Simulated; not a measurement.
# Au3Sr3Ho3, r2SCAN: a self-consistent calculation at fixed positions

Program: an electronic-structure code (development build), plane waves with its own PAW datasets. The cell is disordered. It was generated, and needn't be a real material.

## Input

Lengths are in Å, energies in eV and positions fractional. Keys for the starting density, mixing and convergence are left out.

```yaml
crystal:
  lattice:
    - [6.05171, -0.452562, -0.242821]
    - [1.607979, 6.044013, 0.282907]
    - [-0.462421, 0.819961, 6.532457]
  atoms:
    - { symbol: Au, position: [0.852161, 0.793622, 0.824211] }
    - { symbol: Sr, position: [0.247725, 0.654414, 0.633134] }
    - { symbol: Sr, position: [0.119937, 0.913472, 0.158896] }
    - { symbol: Sr, position: [0.513747, 0.127589, 0.938953] }
    - { symbol: Au, position: [0.675319, 0.301979, 0.554032] }
    - { symbol: Au, position: [0.92174, 0.332232, 0.890034] }
    - { symbol: Ho, position: [0.152055, 0.190135, 0.528608] }
    - { symbol: Ho, position: [0.565022, 0.590571, 0.074421] }
    - { symbol: Ho, position: [0.606076, 0.898855, 0.416886] }
kpoints:
  mp_grid: { grid: [3, 3, 3], shift: [0.5, 0.5, 0.0] }
magnetization:
  spin_polarized: false
scf:
  occupations: { method: fermi_dirac }
  lower_state_search: standard
hamiltonian:
  pseudopotentials: { kind: paw }
  xc: r2scan
basis:
  ecutwfc: 500
```

## Result

- Free energy: -84138.0042 eV per cell, -9348.6671 eV per atom (its zero depends on the PAW datasets)
- Energy extrapolated to zero smearing: -84137.3830 eV per cell
- Valence electrons: 150
- k-points at the start of the run: 14
- Spin: not polarised

Electrons near each atom are the smooth valence density's integral over a sphere (radii in Å: Au 1.40, Sr 1.40, Ho 1.40). The spheres may overlap, only waves up to 11 Å⁻¹ are summed, and the values aren't ionic charges.

| Atom | Electrons |
|---|---|
| Au 1 | 18.02 |
| Sr 2 | 8.23 |
| Sr 3 | 8.28 |
| Sr 4 | 8.27 |
| Au 5 | 17.97 |
| Au 6 | 17.99 |
| Ho 7 | 19.01 |
| Ho 8 | 19.02 |
| Ho 9 | 19.07 |

Long-wave Fourier components of the smooth valence density, as its integral over the cell times exp(-iG·r), in electrons:

| h k l | d, Å | Re | Im |
|---|---|---|---|
| 0 0 1 | 6.455 | -6.63 | 19.6 |
| 0 1 0 | 6.064 | 4.86 | -5.66 |
| 1 0 0 | 5.905 | -5.46 | 27.3 |
| 0 1 1 | 4.857 | -7.13 | 10.7 |
| 1 1 0 | 4.739 | -3.32 | -21.1 |
| 1 0 -1 | 4.723 | 14.3 | -12.0 |
| 0 1 -1 | 4.082 | -31.3 | 25.2 |
| 1 0 1 | 4.065 | -2.57 | 32.9 |
| 1 -1 0 | 3.857 | 9.96 | 7.37 |
| 1 1 1 | 3.847 | -1.41 | -9.14 |
| 1 1 -1 | 3.793 | 19.1 | -1.96 |
| 1 -1 -1 | 3.662 | 2.98 | -2.16 |
| 0 0 2 | 3.228 | 34.6 | 4.32 |
| 0 1 2 | 3.078 | -4.85 | -7.42 |

This state isn't known to be the ground state.
